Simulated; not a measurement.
# Ba2Au2Sb2, r2SCAN: a self-consistent calculation at fixed positions

Program: an electronic-structure code (development build), plane waves with its own PAW datasets. The cell matches entry 2200818 of the Crystallography Open Database, at 0.992 times its volume per atom.

## Input

Lengths are in Å, energies in eV and positions fractional. Keys for the starting density, mixing and convergence are left out.

```yaml
crystal:
  lattice:
    - [4.73385541, 0.0, 0.0]
    - [-2.3669277, 4.09963588, 0.0]
    - [0.0, 0.0, 9.28348733]
  atoms:
    - { symbol: Ba, position: [0.0, 0.0, 0.0] }
    - { symbol: Ba, position: [0.0, 0.0, 0.5] }
    - { symbol: Au, position: [0.3333, 0.6667, 0.25] }
    - { symbol: Au, position: [0.6666, 0.3333, 0.75] }
    - { symbol: Sb, position: [0.3333, 0.6667, 0.75] }
    - { symbol: Sb, position: [0.6666, 0.3333, 0.25] }
kpoints:
  mp_grid: { grid: [5, 5, 2], shift: [0.0, 0.0, 0.0] }
magnetization:
  spin_polarized: false
scf:
  occupations: { method: fermi_dirac, width: 0.0664 }
  lower_state_search: "off"
hamiltonian:
  pseudopotentials: { kind: paw }
  xc: r2scan
basis:
  ecutwfc: 500
```

## Result

- Free energy: -51260.5421 eV per cell, -8543.4237 eV per atom (its zero depends on the PAW datasets)
- Energy extrapolated to zero smearing: -51260.5365 eV per cell
- Valence electrons: 88
- k-points at the start of the run: 18
- Spin: not polarised

Electrons near each atom are the smooth valence density's integral over a sphere (radii in Å: Ba 1.40, Au 1.40, Sb 1.40). The spheres may overlap, only waves up to 11 Å⁻¹ are summed, and the values aren't ionic charges.

| Atom | Electrons |
|---|---|
| Ba 1 | 7.36 |
| Ba 2 | 7.36 |
| Au 3 | 17.94 |
| Au 4 | 17.94 |
| Sb 5 | 13.26 |
| Sb 6 | 13.26 |

Long-wave Fourier components of the smooth valence density, as its integral over the cell times exp(-iG·r), in electrons:

| h k l | d, Å | Re | Im |
|---|---|---|---|
| 0 0 2 | 4.642 | -42.3 | 0.00 |
| 1 0 0 | 4.100 | -15.0 | -0.01 |
| 1 -1 0 | 4.100 | -15.0 | -0.01 |
| 0 1 0 | 4.100 | -15.0 | 0.00 |
| 1 0 1 | 3.750 | -5.75 | 0.00 |
| 1 0 -1 | 3.750 | 5.75 | 0.00 |
| 1 -1 1 | 3.750 | 5.75 | 0.00 |
| 1 -1 -1 | 3.750 | -5.75 | 0.00 |
| 0 1 1 | 3.750 | 5.75 | 0.00 |
| 0 1 -1 | 3.750 | -5.75 | 0.00 |
| 1 0 2 | 3.073 | 28.1 | 0.01 |
| 1 0 -2 | 3.073 | 28.1 | 0.01 |
| 1 -1 2 | 3.073 | 28.1 | 0.01 |
| 1 -1 -2 | 3.073 | 28.1 | 0.01 |

This state isn't known to be the ground state.
